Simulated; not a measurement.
# Bi2O4ClGa, LDA with spin-orbit coupling: a self-consistent calculation at fixed positions

Program: an electronic-structure code (development build), plane waves with its own PAW datasets. The cell is a known structure type with other elements put in, at an estimated volume. It was generated, and needn't be a real material.

## Input

Lengths are in Å, energies in eV and positions fractional. Keys for the starting density, mixing and convergence are left out.

```yaml
crystal:
  lattice:
    - [3.750126, 0.0, 0.0]
    - [0.0, 3.750126, 0.0]
    - [0.0, 0.0, 8.632701]
  atoms:
    - { symbol: Bi, position: [0.5, 0.5, 0.7176] }
    - { symbol: Bi, position: [0.5, 0.5, 0.2824] }
    - { symbol: O, position: [0.5, 0.0, 0.843] }
    - { symbol: O, position: [0.0, 0.5, 0.843] }
    - { symbol: O, position: [0.5, 0.0, 0.157] }
    - { symbol: O, position: [0.0, 0.5, 0.157] }
    - { symbol: Cl, position: [0.0, 0.0, 0.5] }
    - { symbol: Ga, position: [0.0, 0.0, 0.0] }
kpoints:
  mp_grid: { grid: [5, 5, 2], shift: [0.0, 0.0, 0.0] }
magnetization:
  noncollinear: true
  spin_orbit: true
scf:
  occupations: { method: cold, width: 0.0921 }
hamiltonian:
  pseudopotentials: { kind: paw_fr }
  xc: lda
basis:
  ecutwfc: 420
```

## Result

- Free energy: -31222.6464 eV per cell, -3902.8308 eV per atom (its zero depends on the PAW datasets)
- Energy extrapolated to zero smearing: -31222.6464 eV per cell
- Valence electrons: 74
- k-points at the start of the run: 12
- Spin: spinor wavefunctions, with every site's spin moment under 0.01 μB

Electrons near each atom are the smooth valence density's integral over a sphere (radii in Å: Bi 1.40, O 0.95, Cl 1.28, Ga 1.40). The spheres may overlap, only waves up to 11 Å⁻¹ are summed, and the values aren't ionic charges.

| Atom | Electrons |
|---|---|
| Bi 1 | 12.94 |
| Bi 2 | 12.94 |
| O 3 | 5.63 |
| O 4 | 5.63 |
| O 5 | 5.63 |
| O 6 | 5.63 |
| Cl 7 | 6.18 |
| Ga 8 | 11.66 |

Long-wave Fourier components of the smooth valence density, as its integral over the cell times exp(-iG·r), in electrons:

| h k l | d, Å | Re | Im |
|---|---|---|---|
| 0 0 1 | 8.633 | 13.1 | 0.00 |
| 0 0 2 | 4.316 | -12.0 | 0.00 |
| 0 1 0 | 3.750 | -4.65 | 0.00 |
| 1 0 0 | 3.750 | -4.65 | 0.00 |
| 0 1 1 | 3.440 | 9.13 | 0.00 |
| 0 1 -1 | 3.440 | 9.13 | 0.00 |
| 1 0 1 | 3.440 | 9.13 | 0.00 |
| 1 0 -1 | 3.440 | 9.13 | 0.00 |
| 0 0 3 | 2.878 | -2.91 | 0.00 |
| 0 1 2 | 2.831 | 25.4 | 0.00 |
| 0 1 -2 | 2.831 | 25.4 | 0.00 |
| 1 0 2 | 2.831 | 25.4 | 0.00 |
| 1 0 -2 | 2.831 | 25.4 | 0.00 |
| 1 1 0 | 2.652 | 8.56 | 0.00 |

This state isn't known to be the ground state.
